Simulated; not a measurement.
# Cs8Pd4C8F, r2SCAN: a self-consistent calculation at fixed positions

Program: an electronic-structure code (development build), plane waves with its own PAW datasets. The cell is a crystal's, with a point defect. It was generated, and needn't be a real material.

## Input

Lengths are in Å, energies in eV and positions fractional. Keys for the starting density, mixing and convergence are left out.

```yaml
crystal:
  lattice:
    - [8.733422, 5.004045, -5.423922]
    - [-2.875884, 4.890239, 5.375436]
    - [2.825748, -4.914034, 5.3707]
  atoms:
    - { symbol: Cs, position: [0.16397, 0.967866, 0.4677] }
    - { symbol: Cs, position: [0.175517, 0.481674, 0.983814] }
    - { symbol: Cs, position: [0.666584, 0.452021, 0.496467] }
    - { symbol: Cs, position: [0.648627, 0.967161, 0.964787] }
    - { symbol: Cs, position: [0.329054, 0.014663, 0.042382] }
    - { symbol: Cs, position: [0.338793, 0.527413, 0.537563] }
    - { symbol: Cs, position: [0.823356, 0.506931, 0.024802] }
    - { symbol: Cs, position: [0.819647, 0.012004, 0.523956] }
    - { symbol: Pd, position: [0.000501, 0.993027, 0.992502] }
    - { symbol: Pd, position: [0.997336, 0.492594, 0.48397] }
    - { symbol: Pd, position: [0.498305, 0.503356, 0.002212] }
    - { symbol: Pd, position: [0.488898, 0.983925, 0.478715] }
    - { symbol: C, position: [0.999785, 0.195399, 0.187325] }
    - { symbol: C, position: [0.008403, 0.713403, 0.690413] }
    - { symbol: C, position: [0.50237, 0.699364, 0.190089] }
    - { symbol: C, position: [0.49682, 0.18513, 0.689393] }
    - { symbol: C, position: [0.998023, 0.306414, 0.305353] }
    - { symbol: C, position: [0.988142, 0.790605, 0.811238] }
    - { symbol: C, position: [0.499466, 0.800471, 0.314989] }
    - { symbol: C, position: [0.504776, 0.313877, 0.810602] }
    - { symbol: F, position: [0.393264, 0.431402, 0.190134] }
kpoints:
  mp_grid: { grid: [2, 3, 3], shift: [0.0, 0.5, 0.5] }
magnetization:
  spin_polarized: false
scf:
  occupations: { method: fermi_dirac, width: 0.0375 }
  lower_state_search: "off"
hamiltonian:
  pseudopotentials: { kind: paw }
  xc: r2scan
total_charge: -1
basis:
  ecutwfc: 500
```

## Result

- Free energy: -76246.2561 eV per cell, -3630.7741 eV per atom (its zero depends on the PAW datasets)
- Energy extrapolated to zero smearing: -76246.2561 eV per cell
- Valence electrons: 184
- k-points at the start of the run: 10
- Spin: not polarised

Electrons near each atom are the smooth valence density's integral over a sphere (radii in Å: Cs 1.40, Pd 1.40, C 1.06, F 0.96). The spheres may overlap, only waves up to 11 Å⁻¹ are summed, and the values aren't ionic charges.

| Atom | Electrons |
|---|---|
| Cs 1 | 6.70 |
| Cs 2 | 6.71 |
| Cs 3 | 6.70 |
| Cs 4 | 6.70 |
| Cs 5 | 6.70 |
| Cs 6 | 6.70 |
| Cs 7 | 6.70 |
| Cs 8 | 6.69 |
| Pd 9 | 17.47 |
| Pd 10 | 17.46 |
| Pd 11 | 17.51 |
| Pd 12 | 17.56 |
| C 13 | 4.26 |
| C 14 | 4.30 |
| C 15 | 4.32 |
| C 16 | 4.12 |
| C 17 | 4.35 |
| C 18 | 4.39 |
| C 19 | 4.43 |
| C 20 | 4.13 |
| F 21 | 6.74 |

Long-wave Fourier components of the smooth valence density, as its integral over the cell times exp(-iG·r), in electrons:

| h k l | d, Å | Re | Im |
|---|---|---|---|
| 1 0 0 | 10.037 | -7.62 | -5.32 |
| 1 -1 0 | 7.302 | 4.75 | 2.13 |
| 1 0 -1 | 7.276 | 3.89 | -6.92 |
| 0 0 1 | 7.261 | 2.74 | -9.26 |
| 0 1 0 | 7.245 | -6.13 | -0.08 |
| 0 1 -1 | 5.671 | 0.10 | -5.36 |
| 1 -1 -1 | 5.373 | 33.0 | 1.04 |
| 2 -1 0 | 5.109 | -2.76 | -7.67 |
| 2 0 -1 | 5.086 | -5.93 | 3.99 |
| 1 0 1 | 5.070 | -7.56 | 3.52 |
| 1 1 0 | 5.051 | 4.39 | 2.68 |
| 2 0 0 | 5.019 | 66.7 | 8.10 |
| 1 -1 1 | 4.950 | 69.1 | -1.02 |
| 1 1 -1 | 4.924 | 62.3 | 1.97 |

This state isn't known to be the ground state.
